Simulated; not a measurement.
# Ba2CaOsPt6, r2SCAN: a self-consistent calculation at fixed positions

Program: an electronic-structure code (development build), plane waves with its own PAW datasets. The cell is a known structure type with other elements put in, at an estimated volume. It was generated, and needn't be a real material.

## Input

Lengths are in Å, energies in eV and positions fractional. Keys for the starting density, mixing and convergence are left out.

```yaml
crystal:
  lattice:
    - [0.0, 4.5816026, 4.5816026]
    - [4.5816026, 0.0, 4.5816026]
    - [4.5816026, 4.5816026, 0.0]
  atoms:
    - { symbol: Ba, position: [0.25, 0.25, 0.25] }
    - { symbol: Ba, position: [0.75, 0.75, 0.75] }
    - { symbol: Ca, position: [0.5, 0.5, 0.5] }
    - { symbol: Os, position: [0.0, 0.0, 0.0] }
    - { symbol: Pt, position: [0.767, 0.233, 0.233] }
    - { symbol: Pt, position: [0.233, 0.767, 0.233] }
    - { symbol: Pt, position: [0.233, 0.767, 0.767] }
    - { symbol: Pt, position: [0.767, 0.233, 0.767] }
    - { symbol: Pt, position: [0.233, 0.233, 0.767] }
    - { symbol: Pt, position: [0.767, 0.767, 0.233] }
kpoints:
  mp_grid: { grid: [4, 4, 4], shift: [0.0, 0.0, 0.0] }
magnetization:
  spin_polarized: false
scf:
  occupations: { method: fermi_dirac }
  lower_state_search: "off"
hamiltonian:
  pseudopotentials: { kind: paw }
  xc: r2scan
basis:
  ecutwfc: 500
```

## Result

- Free energy: -100357.7242 eV per cell, -10035.7724 eV per atom (its zero depends on the PAW datasets)
- Energy extrapolated to zero smearing: -100357.6455 eV per cell
- Valence electrons: 154
- k-points at the start of the run: 8
- Spin: not polarised

Electrons near each atom are the smooth valence density's integral over a sphere (radii in Å: Ba 1.40, Ca 1.40, Os 1.40, Pt 1.40). The spheres may overlap, only waves up to 11 Å⁻¹ are summed, and the values aren't ionic charges.

| Atom | Electrons |
|---|---|
| Ba 1 | 7.48 |
| Ba 2 | 7.48 |
| Ca 3 | 9.59 |
| Os 4 | 17.69 |
| Pt 5 | 17.56 |
| Pt 6 | 17.56 |
| Pt 7 | 17.56 |
| Pt 8 | 17.56 |
| Pt 9 | 17.56 |
| Pt 10 | 17.56 |

Long-wave Fourier components of the smooth valence density, as its integral over the cell times exp(-iG·r), in electrons:

| h k l | d, Å | Re | Im |
|---|---|---|---|
| 0 0 1 | 5.290 | 14.7 | 0.00 |
| 0 1 0 | 5.290 | 14.7 | 0.00 |
| 1 0 0 | 5.290 | 14.7 | 0.00 |
| 1 1 1 | 5.290 | 14.7 | 0.00 |
| 0 1 1 | 4.582 | 37.0 | 0.00 |
| 1 0 1 | 4.582 | 37.0 | 0.00 |
| 1 1 0 | 4.582 | 37.0 | 0.00 |
| 1 2 1 | 3.240 | 1.14 | 0.00 |
| 2 1 1 | 3.240 | 1.14 | 0.00 |
| 0 1 -1 | 3.240 | 1.14 | 0.00 |
| 1 0 -1 | 3.240 | 1.14 | 0.00 |
| 1 1 2 | 3.240 | 1.14 | 0.00 |
| 1 -1 0 | 3.240 | 1.14 | 0.00 |
| 0 1 2 | 2.763 | 0.98 | 0.00 |

This state isn't known to be the ground state.
